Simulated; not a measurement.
# Ba2Br8La2, r2SCAN: a self-consistent calculation at fixed positions

Program: an electronic-structure code (development build), plane waves with its own PAW datasets. The cell is a known structure type with other elements put in, at an estimated volume, with no exact symmetry. It was generated, and needn't be a real material.

## Input

Lengths are in Å, energies in eV and positions fractional. Keys for the starting density, mixing and convergence are left out.

```yaml
crystal:
  lattice:
    - [-1.68391131, 0.10101998, 8.08288381]
    - [6.77512493, 0.03557403, 0.05000094]
    - [2.58168889, 6.88855438, 4.1609883]
  atoms:
    - { symbol: Ba, position: [0.375601, 0.607449, 0.25635] }
    - { symbol: Ba, position: [0.616622, 0.347711, 0.737019] }
    - { symbol: Br, position: [0.322399, 0.634835, 0.877274] }
    - { symbol: Br, position: [0.761141, 0.996382, 0.884334] }
    - { symbol: Br, position: [0.64059, 0.331862, 0.14274] }
    - { symbol: Br, position: [0.229657, 0.987286, 0.128155] }
    - { symbol: Br, position: [0.956716, 0.385298, 0.357766] }
    - { symbol: Br, position: [0.68359, 0.750324, 0.345439] }
    - { symbol: Br, position: [0.037891, 0.637748, 0.65639] }
    - { symbol: Br, position: [0.312007, 0.226343, 0.631799] }
    - { symbol: La, position: [0.980122, 0.74459, 0.007744] }
    - { symbol: La, position: [0.010214, 0.252147, 0.000997] }
kpoints:
  mp_grid: { grid: [3, 3, 3], shift: [0.0, 0.5, 0.0] }
magnetization:
  spin_polarized: false
scf:
  occupations: { method: fermi_dirac, width: 0.0214 }
  lower_state_search: "off"
hamiltonian:
  pseudopotentials: { kind: paw }
  xc: r2scan
basis:
  ecutwfc: 500
```

## Result

- Free energy: -46827.2203 eV per cell, -3902.2684 eV per atom (its zero depends on the PAW datasets)
- Energy extrapolated to zero smearing: -46827.2125 eV per cell
- Valence electrons: 98
- k-points at the start of the run: 14
- Spin: not polarised

Electrons near each atom are the smooth valence density's integral over a sphere (radii in Å: Ba 1.40, Br 1.40, La 1.40). The spheres may overlap, only waves up to 11 Å⁻¹ are summed, and the values aren't ionic charges.

| Atom | Electrons |
|---|---|
| Ba 1 | 7.38 |
| Ba 2 | 7.37 |
| Br 3 | 6.24 |
| Br 4 | 6.22 |
| Br 5 | 6.19 |
| Br 6 | 6.20 |
| Br 7 | 6.20 |
| Br 8 | 6.22 |
| Br 9 | 6.16 |
| Br 10 | 6.19 |
| La 11 | 8.33 |
| La 12 | 8.31 |

Long-wave Fourier components of the smooth valence density, as its integral over the cell times exp(-iG·r), in electrons:

| h k l | d, Å | Re | Im |
|---|---|---|---|
| 1 0 1 | 7.045 | 10.4 | 1.01 |
| 1 0 0 | 6.877 | 7.86 | -0.33 |
| 0 0 1 | 6.818 | 18.6 | -1.55 |
| 0 1 1 | 6.009 | 14.5 | 2.84 |
| 0 1 0 | 5.935 | -12.4 | -0.82 |
| 1 -1 0 | 5.716 | -1.97 | -1.52 |
| 1 1 1 | 4.700 | -3.18 | 1.38 |
| 1 -1 1 | 4.393 | 3.91 | 0.08 |
| 1 -1 -1 | 4.368 | -6.52 | 3.25 |
| 2 0 1 | 4.046 | 4.33 | -0.57 |
| 1 0 2 | 4.010 | 8.02 | -0.16 |
| 1 1 2 | 3.920 | -7.58 | -2.36 |
| 1 0 -1 | 3.918 | 6.62 | -0.55 |
| 1 1 0 | 3.822 | 5.43 | 3.01 |

This state isn't known to be the ground state.
